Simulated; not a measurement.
# Ba2CuBrS2, PBE with spin-orbit coupling: a self-consistent calculation at fixed positions

Program: an electronic-structure code (development build), plane waves with its own PAW datasets. The cell is a known structure type with other elements put in, then strained and with its atoms displaced. It was generated, and needn't be a real material.

## Input

Lengths are in Å, energies in eV and positions fractional. Keys for the starting density, mixing and convergence are left out.

```yaml
crystal:
  lattice:
    - [4.430331, -0.150871, -0.090897]
    - [-2.345824, 4.281688, 0.060342]
    - [-2.466919, 1.516911, 10.743499]
  atoms:
    - { symbol: Ba, position: [0.737906, 0.240457, 0.241838] }
    - { symbol: Ba, position: [0.236396, 0.742701, 0.757234] }
    - { symbol: Cu, position: [0.500144, 0.501297, 0.49962], spin: 1, spin_axis: [-0.22171, 0.13633, 0.96554] }
    - { symbol: Br, position: [0.003504, 0.004785, 0.996764] }
    - { symbol: S, position: [0.432974, 0.545594, 0.317768] }
    - { symbol: S, position: [0.567609, 0.445405, 0.688036] }
kpoints:
  mp_grid: { grid: [5, 4, 2], shift: [0.5, 0.0, 0.0] }
magnetization:
  noncollinear: true
  spin_orbit: true
scf:
  occupations: { method: fermi_dirac }
hamiltonian:
  pseudopotentials: { kind: paw_fr }
  xc: pbe
basis:
  ecutwfc: 420
```

## Result

- Free energy: -23129.6697 eV per cell, -3854.9450 eV per atom (its zero depends on the PAW datasets)
- Energy extrapolated to zero smearing: -23129.6697 eV per cell
- Valence electrons: 58
- k-points at the start of the run: 40
- Spin: spinor wavefunctions, with every site's spin moment under 0.01 μB

Electrons near each atom are the smooth valence density's integral over a sphere (radii in Å: Ba 1.40, Cu 1.40, Br 1.40, S 1.32). The spheres may overlap, only waves up to 11 Å⁻¹ are summed, and the values aren't ionic charges.

| Atom | Electrons |
|---|---|
| Ba 1 | 7.46 |
| Ba 2 | 7.49 |
| Cu 3 | 19.17 |
| Br 4 | 6.07 |
| S 5 | 5.81 |
| S 6 | 5.75 |

Long-wave Fourier components of the smooth valence density, as its integral over the cell times exp(-iG·r), in electrons:

| h k l | d, Å | Re | Im |
|---|---|---|---|
| 0 0 1 | 10.686 | -15.6 | 0.19 |
| 0 0 2 | 5.343 | 2.61 | 0.47 |
| 0 1 0 | 4.161 | -19.5 | -0.21 |
| 0 1 1 | 4.067 | 15.4 | -0.67 |
| 1 -1 -1 | 4.009 | -19.6 | -0.05 |
| 1 -1 0 | 3.865 | 15.8 | -0.29 |
| 1 0 0 | 3.771 | -18.6 | -0.06 |
| 1 0 -1 | 3.735 | 15.7 | -0.88 |
| 0 1 -1 | 3.712 | 30.0 | 0.14 |
| 1 -1 -2 | 3.651 | 28.8 | 0.11 |
| 0 0 3 | 3.562 | -6.42 | -0.27 |
| 0 1 2 | 3.521 | -9.72 | 0.00 |
| 1 0 1 | 3.400 | 27.1 | 0.72 |
| 1 -1 1 | 3.349 | -9.96 | -0.17 |

This state isn't known to be the ground state.
